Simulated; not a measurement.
# BLaRh3, r2SCANh: a self-consistent calculation at fixed positions

Program: an electronic-structure code (development build), plane waves with its own PAW datasets. The cell is a known structure type with other elements put in, at an estimated volume. It was generated, and needn't be a real material.

## Input

Lengths are in Å, energies in eV and positions fractional. Keys for the starting density, mixing and convergence are left out.

```yaml
crystal:
  lattice:
    - [4.276459, 0.0, 0.0]
    - [0.0, 4.276459, 0.0]
    - [0.0, 0.0, 4.276459]
  atoms:
    - { symbol: B, position: [0.5, 0.5, 0.5] }
    - { symbol: La, position: [0.0, 0.0, 0.0] }
    - { symbol: Rh, position: [0.0, 0.5, 0.5] }
    - { symbol: Rh, position: [0.5, 0.0, 0.5] }
    - { symbol: Rh, position: [0.5, 0.5, 0.0] }
kpoints:
  mp_grid: { grid: [3, 3, 3], shift: [0, 0, 0] }
magnetization:
  spin_polarized: false
scf:
  occupations: { method: cold, width: 0.163 }
hamiltonian:
  pseudopotentials: { kind: paw }
  xc: r2scanh
basis:
  ecutwfc: 500
```

## Result

The hybrid ran on the mesh above. Its free energy and density were then corrected to a 4×4×4 mesh, by adding the change that an r2SCAN run showed between the two meshes.

- Free energy: -25668.9837 eV per cell, -5133.7967 eV per atom (its zero depends on the PAW datasets)
- Valence electrons: 65
- k-points at the start of the run: 4
- Spin: not polarised

Electrons near each atom are the smooth valence density's integral over a sphere (radii in Å: B 1.15, La 1.40, Rh 1.40). The spheres may overlap, only waves up to 11 Å⁻¹ are summed, and the values aren't ionic charges.

| Atom | Electrons |
|---|---|
| B 1 | 3.20 |
| La 2 | 8.32 |
| Rh 3 | 16.45 |
| Rh 4 | 16.45 |
| Rh 5 | 16.45 |

Long-wave Fourier components of the smooth valence density, as its integral over the cell times exp(-iG·r), in electrons:

| h k l | d, Å | Re | Im |
|---|---|---|---|
| 0 0 1 | 4.277 | -9.01 | 0.00 |
| 0 1 0 | 4.277 | -9.01 | 0.00 |
| 1 0 0 | 4.277 | -9.01 | 0.00 |
| 0 1 1 | 3.024 | -5.47 | 0.00 |
| 0 1 -1 | 3.024 | -5.47 | 0.00 |
| 1 0 1 | 3.024 | -5.47 | 0.00 |
| 1 0 -1 | 3.024 | -5.47 | 0.00 |
| 1 1 0 | 3.024 | -5.47 | 0.00 |
| 1 -1 0 | 3.024 | -5.47 | 0.00 |
| 1 1 1 | 2.469 | 28.3 | 0.00 |
| 1 1 -1 | 2.469 | 28.3 | 0.00 |
| 1 -1 1 | 2.469 | 28.3 | 0.00 |
| 1 -1 -1 | 2.469 | 28.3 | 0.00 |
| 0 0 2 | 2.138 | 24.4 | 0.00 |

This state isn't known to be the ground state.
